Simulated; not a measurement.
# Pr2Pd2K2O6, PBE: a self-consistent calculation at fixed positions

Program: an electronic-structure code (development build), plane waves with its own PAW datasets. The cell is strained, with displaced atoms. It was generated, and needn't be a real material.

## Input

Lengths are in Å, energies in eV and positions fractional. Keys for the starting density, mixing and convergence are left out.

```yaml
crystal:
  lattice:
    - [0.032186, 3.882492, -0.042456]
    - [6.579507, -1.887318, -0.0995]
    - [2.050923, 0.092192, -6.916857]
  atoms:
    - { symbol: Pr, position: [0.665885, 0.296956, 0.915583] }
    - { symbol: Pr, position: [0.331858, 0.689642, 0.090568] }
    - { symbol: Pd, position: [0.989039, 0.010616, 0.218263] }
    - { symbol: Pd, position: [0.991285, 0.977268, 0.793379] }
    - { symbol: K, position: [0.359566, 0.712898, 0.57732] }
    - { symbol: K, position: [0.657289, 0.279283, 0.438269] }
    - { symbol: O, position: [0.841829, 0.658209, 0.861782] }
    - { symbol: O, position: [0.16225, 0.342636, 0.13292] }
    - { symbol: O, position: [0.485317, 0.994146, 0.793516] }
    - { symbol: O, position: [0.490328, 0.025591, 0.188901] }
    - { symbol: O, position: [0.165139, 0.311744, 0.742381] }
    - { symbol: O, position: [0.845343, 0.682454, 0.282889] }
kpoints:
  mp_grid: { grid: [5, 3, 3], shift: [0.0, 0.0, 0.0] }
magnetization:
  spin_polarized: false
scf:
  occupations: { method: fermi_dirac }
  lower_state_search: "off"
hamiltonian:
  pseudopotentials: { kind: paw }
  xc: pbe
basis:
  ecutwfc: 420
```

## Result

- Free energy: -34302.1661 eV per cell, -2858.5138 eV per atom (its zero depends on the PAW datasets)
- Energy extrapolated to zero smearing: -34301.7513 eV per cell
- Valence electrons: 116
- k-points at the start of the run: 23
- Spin: not polarised

Electrons near each atom are the smooth valence density's integral over a sphere (radii in Å: Pr 1.40, Pd 1.40, K 1.40, O 0.95). The spheres may overlap, only waves up to 11 Å⁻¹ are summed, and the values aren't ionic charges.

| Atom | Electrons |
|---|---|
| Pr 1 | 10.63 |
| Pr 2 | 10.54 |
| Pd 3 | 17.78 |
| Pd 4 | 17.85 |
| K 5 | 7.93 |
| K 6 | 7.92 |
| O 7 | 5.66 |
| O 8 | 5.66 |
| O 9 | 5.78 |
| O 10 | 5.78 |
| O 11 | 5.66 |
| O 12 | 5.65 |

Long-wave Fourier components of the smooth valence density, as its integral over the cell times exp(-iG·r), in electrons:

| h k l | d, Å | Re | Im |
|---|---|---|---|
| 0 0 1 | 6.877 | 21.7 | 0.52 |
| 0 1 0 | 6.289 | 22.6 | 0.09 |
| 0 1 1 | 5.548 | 7.10 | -0.67 |
| 0 1 -1 | 4.070 | 2.75 | -0.95 |
| 1 0 0 | 3.719 | 13.2 | 1.00 |
| 1 -1 0 | 3.699 | 9.11 | -0.13 |
| 0 1 2 | 3.493 | -21.6 | -0.46 |
| 0 0 2 | 3.438 | -27.4 | 1.30 |
| 1 0 1 | 3.433 | 6.11 | -1.98 |
| 1 -1 -1 | 3.354 | 1.91 | 0.23 |
| 0 2 1 | 3.255 | -1.60 | -0.54 |
| 1 -1 1 | 3.169 | 6.24 | 0.04 |
| 0 2 0 | 3.144 | 3.42 | -0.81 |
| 1 0 -1 | 3.130 | 5.40 | -0.17 |

This state isn't known to be the ground state.
